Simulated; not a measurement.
# Rb2O6Mn2, r2SCAN +U: a self-consistent calculation at fixed positions

Program: an electronic-structure code (development build), plane waves with its own PAW datasets. The cell is a known structure type with other elements put in, at an estimated volume. It was generated, and needn't be a real material.

## Input

Lengths are in Å, energies in eV and positions fractional. Keys for the starting density, mixing and convergence are left out.

```yaml
crystal:
  lattice:
    - [5.790646, 0.0, 0.0]
    - [-2.895323, 5.014848, 0.0]
    - [0.0, 0.0, 4.887573]
  atoms:
    - { symbol: Rb, position: [0.3333, 0.6667, 0.75] }
    - { symbol: Rb, position: [0.6666, 0.3333, 0.25] }
    - { symbol: O, position: [0.158, 0.316, 0.25] }
    - { symbol: O, position: [0.842, 0.158, 0.75] }
    - { symbol: O, position: [0.684, 0.842, 0.25] }
    - { symbol: O, position: [0.842, 0.684, 0.75] }
    - { symbol: O, position: [0.158, 0.842, 0.25] }
    - { symbol: O, position: [0.316, 0.158, 0.75] }
    - { symbol: Mn, position: [0.0, 0.0, 0.0], spin: 4.5 }
    - { symbol: Mn, position: [0.0, 0.0, 0.5], spin: 4.5 }
kpoints:
  mp_grid: { grid: [4, 4, 4], shift: [0.0, 0.0, 0.0] }
magnetization:
  spin_polarized: true
scf:
  occupations: { method: cold, width: 0.1664 }
hamiltonian:
  pseudopotentials: { kind: paw }
  xc: r2scan
  hubbard:
    projectors: all-electron-ortho-atomic
    sites: [{ species: Mn, l: d, u: 7.35, j: 0.88 }]
    double_counting: amf
basis:
  ecutwfc: 500
```

## Result

- Free energy: -17781.2376 eV per cell, -1778.1238 eV per atom (its zero depends on the PAW datasets)
- Energy extrapolated to zero smearing: -17781.2373 eV per cell
- Valence electrons: 84
- k-points at the start of the run: 36 (the crystal's symmetry wasn't imposed)
- Spin: collinear
- Total spin moment of the cell: about 4.0 μB

Electrons near each atom are the smooth valence density's integral over a sphere (radii in Å: Rb 1.40, O 0.95, Mn 1.40). The spheres may overlap, only waves up to 11 Å⁻¹ are summed, and the values aren't ionic charges. The spin moments are the program's own, from other spheres that don't overlap.

| Atom | Electrons | Spin moment, μB |
|---|---|---|
| Rb 1 | 7.51 | 0.01 |
| Rb 2 | 7.51 | 0.01 |
| O 3 | 5.53 | 0.64 |
| O 4 | 5.53 | 0.64 |
| O 5 | 5.53 | 0.64 |
| O 6 | 5.53 | 0.64 |
| O 7 | 5.53 | 0.64 |
| O 8 | 5.53 | 0.64 |
| Mn 9 | 15.11 | -0.06 |
| Mn 10 | 15.11 | -0.06 |

Long-wave Fourier components of the smooth valence density, as its integral over the cell times exp(-iG·r), in electrons:

| h k l | d, Å | Re | Im |
|---|---|---|---|
| 0 1 0 | 5.015 | 26.2 | 0.00 |
| 1 0 0 | 5.015 | 26.2 | 0.00 |
| 1 -1 0 | 5.015 | 26.2 | 0.00 |
| 0 1 1 | 3.500 | -1.26 | 0.00 |
| 0 1 -1 | 3.500 | 1.28 | 0.00 |
| 1 0 1 | 3.500 | 1.26 | 0.00 |
| 1 0 -1 | 3.500 | -1.28 | 0.00 |
| 1 -1 1 | 3.500 | -1.28 | 0.00 |
| 1 -1 -1 | 3.500 | 1.28 | 0.00 |
| 1 1 0 | 2.895 | 19.4 | 0.00 |
| 1 -2 0 | 2.895 | 19.4 | 0.00 |
| 2 -1 0 | 2.895 | 19.4 | 0.00 |
| 0 2 0 | 2.507 | 3.56 | 0.00 |
| 2 0 0 | 2.507 | 3.57 | 0.00 |

This state isn't known to be the ground state.
